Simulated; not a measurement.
# CH4, B3LYP: a self-consistent calculation at fixed positions

Program: an electronic-structure code (development build), plane waves with its own PAW datasets. The system is an isolated atom, molecule or cluster in a periodic box.

## Input

Lengths are in Å, energies in eV and positions fractional. Keys for the starting density, mixing and convergence are left out.

```yaml
crystal:
  lattice:
    - [11.126383, 0.0, 0.0]
    - [0.0, 10.94417, 0.0]
    - [0.0, 0.0, 11.223891]
  atoms:
    - { symbol: C, position: [0.482286855, 0.488220946, 0.495937712] }
    - { symbol: H, position: [0.572282646, 0.517977183, 0.500208603] }
    - { symbol: H, position: [0.476907853, 0.437317777, 0.424001558] }
    - { symbol: H, position: [0.427717354, 0.565161443, 0.497179738] }
    - { symbol: H, position: [0.472731038, 0.434838557, 0.575998442] }
kpoints:
  mp_grid: { grid: [1, 1, 1], shift: [0, 0, 0] }
magnetization:
  spin_polarized: false
scf:
  occupations: { method: fermi_dirac }
hamiltonian:
  pseudopotentials: { kind: paw }
  xc: b3lyp
basis:
  ecutwfc: 420
```

## Result

- Free energy: -317.4068 eV per cell, -63.4814 eV per atom (its zero depends on the PAW datasets)
- Valence electrons: 8
- k-points at the start of the run: 1
- Spin: not polarised

Electrons near each atom are the smooth valence density's integral over a sphere (radii in Å: C 1.06, H 0.66). The spheres may overlap, only waves up to 11 Å⁻¹ are summed, and the values aren't ionic charges.

| Atom | Electrons |
|---|---|
| C 1 | 4.83 |
| H 2 | 0.93 |
| H 3 | 1.02 |
| H 4 | 0.94 |
| H 5 | 0.89 |

Long-wave Fourier components of the smooth valence density, as its integral over the cell times exp(-iG·r), in electrons:

| h k l | d, Å | Re | Im |
|---|---|---|---|
| 0 0 1 | 11.224 | -7.52 | -0.11 |
| 1 0 0 | 11.126 | -7.48 | -0.74 |
| 0 1 0 | 10.944 | -7.47 | -0.55 |
| 1 0 1 | 7.902 | 7.03 | 0.79 |
| 1 0 -1 | 7.902 | 7.04 | 0.57 |
| 0 1 1 | 7.836 | 7.05 | 0.57 |
| 0 1 -1 | 7.836 | 7.03 | 0.34 |
| 1 1 0 | 7.802 | 6.96 | 1.22 |
| 1 -1 0 | 7.802 | 7.03 | 0.10 |
| 1 1 1 | 6.407 | -6.56 | -1.20 |
| 1 1 -1 | 6.407 | -6.56 | -0.97 |
| 1 -1 1 | 6.407 | -6.60 | -0.24 |
| 1 -1 -1 | 6.407 | -6.63 | -0.04 |
| 0 0 2 | 5.612 | 6.27 | 0.21 |

This state isn't known to be the ground state.
